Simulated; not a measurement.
# WGe2, r2SCAN: a self-consistent calculation at fixed positions

Program: an electronic-structure code (development build), plane waves with its own PAW datasets. The cell matches entry 1539031 of the Crystallography Open Database, at 0.988 times its volume per atom.

## Input

Lengths are in Å, energies in eV and positions fractional. Keys for the starting density, mixing and convergence are left out.

```yaml
crystal:
  lattice:
    - [0.0, 3.307025, 0.0]
    - [3.307025, 0.0, 0.0]
    - [1.653512, 1.653512, -4.44257]
  atoms:
    - { symbol: W, position: [0.0, 0.0, 0.0] }
    - { symbol: Ge, position: [0.333, 0.333, 0.334] }
    - { symbol: Ge, position: [0.667, 0.667, 0.666] }
kpoints:
  mp_grid: { grid: [6, 6, 4], shift: [0.0, 0.0, 0.5] }
magnetization:
  spin_polarized: false
scf:
  occupations: { method: methfessel_paxton, width: 0.0107 }
  lower_state_search: "off"
hamiltonian:
  pseudopotentials: { kind: paw }
  xc: r2scan
basis:
  ecutwfc: 500
```

## Result

- Free energy: -19002.3401 eV per cell, -6334.1134 eV per atom (its zero depends on the PAW datasets)
- Energy extrapolated to zero smearing: -19002.3401 eV per cell
- Valence electrons: 42
- k-points at the start of the run: 42
- Spin: not polarised

Electrons near each atom are the smooth valence density's integral over a sphere (radii in Å: W 1.40, Ge 1.40). The spheres may overlap, only waves up to 11 Å⁻¹ are summed, and the values aren't ionic charges.

| Atom | Electrons |
|---|---|
| W 1 | 12.33 |
| Ge 2 | 13.08 |
| Ge 3 | 13.08 |

Long-wave Fourier components of the smooth valence density, as its integral over the cell times exp(-iG·r), in electrons:

| h k l | d, Å | Re | Im |
|---|---|---|---|
| 0 0 1 | 4.443 | -1.35 | 0.00 |
| 0 1 0 | 3.099 | -2.22 | 0.00 |
| 0 1 1 | 3.099 | -2.22 | 0.00 |
| 1 0 0 | 3.099 | -2.22 | 0.00 |
| 1 0 1 | 3.099 | -2.22 | 0.00 |
| 1 1 1 | 2.338 | 21.6 | 0.00 |
| 1 -1 0 | 2.338 | 21.5 | 0.00 |
| 0 0 2 | 2.221 | -3.13 | 0.00 |
| 0 1 2 | 2.206 | 20.4 | 0.00 |
| 0 1 -1 | 2.206 | 20.4 | 0.00 |
| 1 0 2 | 2.206 | 20.4 | 0.00 |
| 1 0 -1 | 2.206 | 20.4 | 0.00 |
| 1 -1 1 | 2.069 | -3.42 | 0.00 |
| 1 -1 -1 | 2.069 | -3.42 | 0.00 |

This state isn't known to be the ground state.
